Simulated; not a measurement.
# Tl4Pb2Hf2S8, revPBE: a self-consistent calculation at fixed positions

Program: an electronic-structure code (development build), plane waves with its own PAW datasets. The cell is disordered. It was generated, and needn't be a real material.

## Input

Lengths are in Å, energies in eV and positions fractional. Keys for the starting density, mixing and convergence are left out.

```yaml
crystal:
  lattice:
    - [7.985904, -0.45789, -0.659419]
    - [1.668296, 7.003657, 1.474951]
    - [-1.695321, -0.217385, 7.272917]
  atoms:
    - { symbol: Tl, position: [0.866218, 0.103626, 0.244917] }
    - { symbol: Tl, position: [0.177478, 0.293173, 0.087337] }
    - { symbol: Tl, position: [0.543752, 0.039135, 0.388929] }
    - { symbol: Tl, position: [0.185528, 0.858083, 0.147286] }
    - { symbol: Pb, position: [0.460273, 0.4799, 0.36229] }
    - { symbol: Pb, position: [0.551432, 0.688689, 0.716576] }
    - { symbol: Hf, position: [0.129871, 0.661259, 0.748224] }
    - { symbol: Hf, position: [0.236499, 0.100308, 0.611876] }
    - { symbol: S, position: [0.520974, 0.783459, 0.073064] }
    - { symbol: S, position: [0.599134, 0.22277, 0.764136] }
    - { symbol: S, position: [0.827996, 0.486832, 0.069238] }
    - { symbol: S, position: [0.783483, 0.632287, 0.431758] }
    - { symbol: S, position: [0.503014, 0.417485, 0.001762] }
    - { symbol: S, position: [0.095332, 0.505045, 0.372955] }
    - { symbol: S, position: [0.892369, 0.35809, 0.725171] }
    - { symbol: S, position: [0.813116, 0.8461, 0.978066] }
kpoints:
  mp_grid: { grid: [3, 3, 3], shift: [0.0, 0.0, 0.0] }
magnetization:
  spin_polarized: false
scf:
  occupations: { method: fermi_dirac, width: 0.0171 }
  lower_state_search: "off"
hamiltonian:
  pseudopotentials: { kind: paw }
  xc: revpbe
basis:
  ecutwfc: 420
```

## Result

- Free energy: -108343.1438 eV per cell, -6771.4465 eV per atom (its zero depends on the PAW datasets)
- Energy extrapolated to zero smearing: -108343.1389 eV per cell
- Valence electrons: 180
- k-points at the start of the run: 14
- Spin: not polarised

Electrons near each atom are the smooth valence density's integral over a sphere (radii in Å: Tl 1.40, Pb 1.40, Hf 1.40, S 1.32). The spheres may overlap, only waves up to 11 Å⁻¹ are summed, and the values aren't ionic charges.

| Atom | Electrons |
|---|---|
| Tl 1 | 11.21 |
| Tl 2 | 11.28 |
| Tl 3 | 11.24 |
| Tl 4 | 11.26 |
| Pb 5 | 11.95 |
| Pb 6 | 11.93 |
| Hf 7 | 23.46 |
| Hf 8 | 23.47 |
| S 9 | 5.09 |
| S 10 | 5.04 |
| S 11 | 5.11 |
| S 12 | 5.06 |
| S 13 | 5.11 |
| S 14 | 5.13 |
| S 15 | 5.04 |
| S 16 | 5.08 |

Long-wave Fourier components of the smooth valence density, as its integral over the cell times exp(-iG·r), in electrons:

| h k l | d, Å | Re | Im |
|---|---|---|---|
| 1 0 0 | 7.490 | 0.22 | -30.8 |
| 0 1 0 | 7.150 | -2.57 | 5.36 |
| 0 0 1 | 7.009 | -9.65 | 8.58 |
| 1 0 -1 | 6.241 | -5.34 | 2.59 |
| 1 1 0 | 5.786 | -1.43 | -4.91 |
| 0 1 1 | 5.506 | -27.0 | -1.07 |
| 1 1 -1 | 4.733 | 7.16 | 14.5 |
| 1 -1 0 | 4.719 | 0.71 | -7.15 |
| 1 -1 -1 | 4.671 | -18.3 | 22.5 |
| 0 1 -1 | 4.621 | 7.23 | 17.6 |
| 1 0 1 | 4.442 | 28.6 | 14.6 |
| 1 1 1 | 4.233 | 13.4 | -1.58 |
| 2 0 -1 | 3.873 | -27.6 | 7.46 |
| 2 0 0 | 3.745 | -7.48 | -30.0 |

This state isn't known to be the ground state.
